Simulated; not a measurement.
# SnTl2As2S6, PBEsol: a self-consistent calculation at fixed positions

Program: an electronic-structure code (development build), plane waves with its own PAW datasets. The cell is a slab in vacuum. It was generated, and needn't be a real material.

## Input

Lengths are in Å, energies in eV and positions fractional. Keys for the starting density, mixing and convergence are left out.

```yaml
crystal:
  lattice:
    - [6.65904, 0.0, 0.0]
    - [-3.523333, -5.872475, 0.0]
    - [0.0, 0.0, 23.13246494]
  atoms:
    - { symbol: Sn, position: [0.98154, 0.981412, 0.44228151] }
    - { symbol: Tl, position: [0.620955, 0.284762, 0.56148267] }
    - { symbol: Tl, position: [0.261721, 0.599013, 0.63350351] }
    - { symbol: As, position: [0.638367, 0.304774, 0.42015018] }
    - { symbol: As, position: [0.30502, 0.643756, 0.46481299] }
    - { symbol: S, position: [0.325867, 0.198981, 0.367835] }
    - { symbol: S, position: [0.8685, 0.658026, 0.3694959] }
    - { symbol: S, position: [0.790219, 0.123331, 0.36649649] }
    - { symbol: S, position: [0.62517, 0.751647, 0.5105804] }
    - { symbol: S, position: [0.088521, 0.295136, 0.51333048] }
    - { symbol: S, position: [0.167689, 0.832683, 0.51637815] }
kpoints:
  mp_grid: { grid: [3, 3, 1], shift: [0.5, 0.0, 0.0] }
magnetization:
  spin_polarized: false
scf:
  occupations: { method: fermi_dirac }
hamiltonian:
  pseudopotentials: { kind: paw }
  xc: pbesol
basis:
  ecutwfc: 420
efield:
  axis: 3
  dipole_correction: true
```

## Result

- Free energy: -43476.9423 eV per cell, -3952.4493 eV per atom (its zero depends on the PAW datasets)
- Energy extrapolated to zero smearing: -43476.8829 eV per cell
- Valence electrons: 106
- k-points at the start of the run: 5
- Spin: not polarised

Electrons near each atom are the smooth valence density's integral over a sphere (radii in Å: Sn 1.40, Tl 1.40, As 1.40, S 1.32). The spheres may overlap, only waves up to 11 Å⁻¹ are summed, and the values aren't ionic charges.

| Atom | Electrons |
|---|---|
| Sn 1 | 12.23 |
| Tl 2 | 11.11 |
| Tl 3 | 11.10 |
| As 4 | 14.10 |
| As 5 | 14.16 |
| S 6 | 5.26 |
| S 7 | 5.13 |
| S 8 | 5.16 |
| S 9 | 5.38 |
| S 10 | 5.28 |
| S 11 | 5.29 |

Long-wave Fourier components of the smooth valence density, as its integral over the cell times exp(-iG·r), in electrons:

| h k l | d, Å | Re | Im |
|---|---|---|---|
| 0 0 1 | 23.133 | -90.6 | -12.7 |
| 0 0 2 | 11.566 | 53.7 | 20.6 |
| 0 0 3 | 7.711 | -15.8 | -21.7 |
| 1 -1 0 | 5.874 | -8.57 | -0.26 |
| 0 1 0 | 5.872 | -8.55 | -4.37 |
| 0 0 4 | 5.783 | -6.52 | 17.7 |
| 1 0 0 | 5.710 | -4.54 | -3.60 |
| 1 -1 1 | 5.693 | -2.50 | -6.73 |
| 1 -1 -1 | 5.693 | 16.0 | 7.27 |
| 0 1 1 | 5.692 | -0.78 | -5.80 |
| 0 1 -1 | 5.692 | 13.3 | 12.1 |
| 1 0 1 | 5.544 | 14.8 | -0.83 |
| 1 0 -1 | 5.544 | -6.74 | 6.59 |
| 1 -1 2 | 5.237 | 8.94 | 10.5 |

This state isn't known to be the ground state.
